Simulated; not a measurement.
# CSH2, PBEsol: a self-consistent calculation at fixed positions

Program: an electronic-structure code (development build), plane waves with its own PAW datasets. The system is an isolated atom, molecule or cluster in a periodic box.

## Input

Lengths are in Å, energies in eV and positions fractional. Keys for the starting density, mixing and convergence are left out.

```yaml
crystal:
  lattice:
    - [11.651598, 0.0, 0.0]
    - [0.0, 11.336896, 0.0]
    - [0.0, 0.0, 12.403804]
  atoms:
    - { symbol: C, position: [0.489194234, 0.499896339, 0.475248706] }
    - { symbol: S, position: [0.453542172, 0.552462204, 0.590956949] }
    - { symbol: H, position: [0.435450126, 0.518647748, 0.409043051] }
    - { symbol: H, position: [0.564549874, 0.447537796, 0.46883598] }
kpoints:
  mp_grid: { grid: [1, 1, 1], shift: [0.0, 0.0, 0.0] }
magnetization:
  spin_polarized: false
scf:
  occupations: { method: fermi_dirac }
  lower_state_search: "off"
hamiltonian:
  pseudopotentials: { kind: paw }
  xc: pbesol
basis:
  ecutwfc: 420
```

## Result

- Free energy: -1161.4984 eV per cell, -290.3746 eV per atom (its zero depends on the PAW datasets)
- Energy extrapolated to zero smearing: -1161.4982 eV per cell
- Valence electrons: 12
- k-points at the start of the run: 1
- Spin: not polarised

Electrons near each atom are the smooth valence density's integral over a sphere (radii in Å: C 1.06, S 1.32, H 0.66). The spheres may overlap, only waves up to 11 Å⁻¹ are summed, and the values aren't ionic charges.

| Atom | Electrons |
|---|---|
| C 1 | 4.40 |
| S 2 | 5.60 |
| H 3 | 0.91 |
| H 4 | 0.90 |

Long-wave Fourier components of the smooth valence density, as its integral over the cell times exp(-iG·r), in electrons:

| h k l | d, Å | Re | Im |
|---|---|---|---|
| 0 0 1 | 12.404 | -10.4 | 1.91 |
| 1 0 0 | 11.652 | -11.0 | -1.92 |
| 0 1 0 | 11.337 | -11.0 | 1.69 |
| 1 0 1 | 8.492 | 10.2 | -0.12 |
| 1 0 -1 | 8.492 | 8.89 | 3.24 |
| 0 1 1 | 8.368 | 8.63 | -2.94 |
| 0 1 -1 | 8.368 | 10.5 | 0.30 |
| 1 1 0 | 8.125 | 10.8 | 0.23 |
| 1 -1 0 | 8.125 | 9.50 | 3.23 |
| 1 1 1 | 6.797 | -9.14 | 1.43 |
| 1 1 -1 | 6.797 | -9.67 | -1.88 |
| 1 -1 1 | 6.797 | -9.71 | -1.38 |
| 1 -1 -1 | 6.797 | -6.86 | -3.78 |
| 0 0 2 | 6.202 | 6.56 | -2.42 |

This state isn't known to be the ground state.
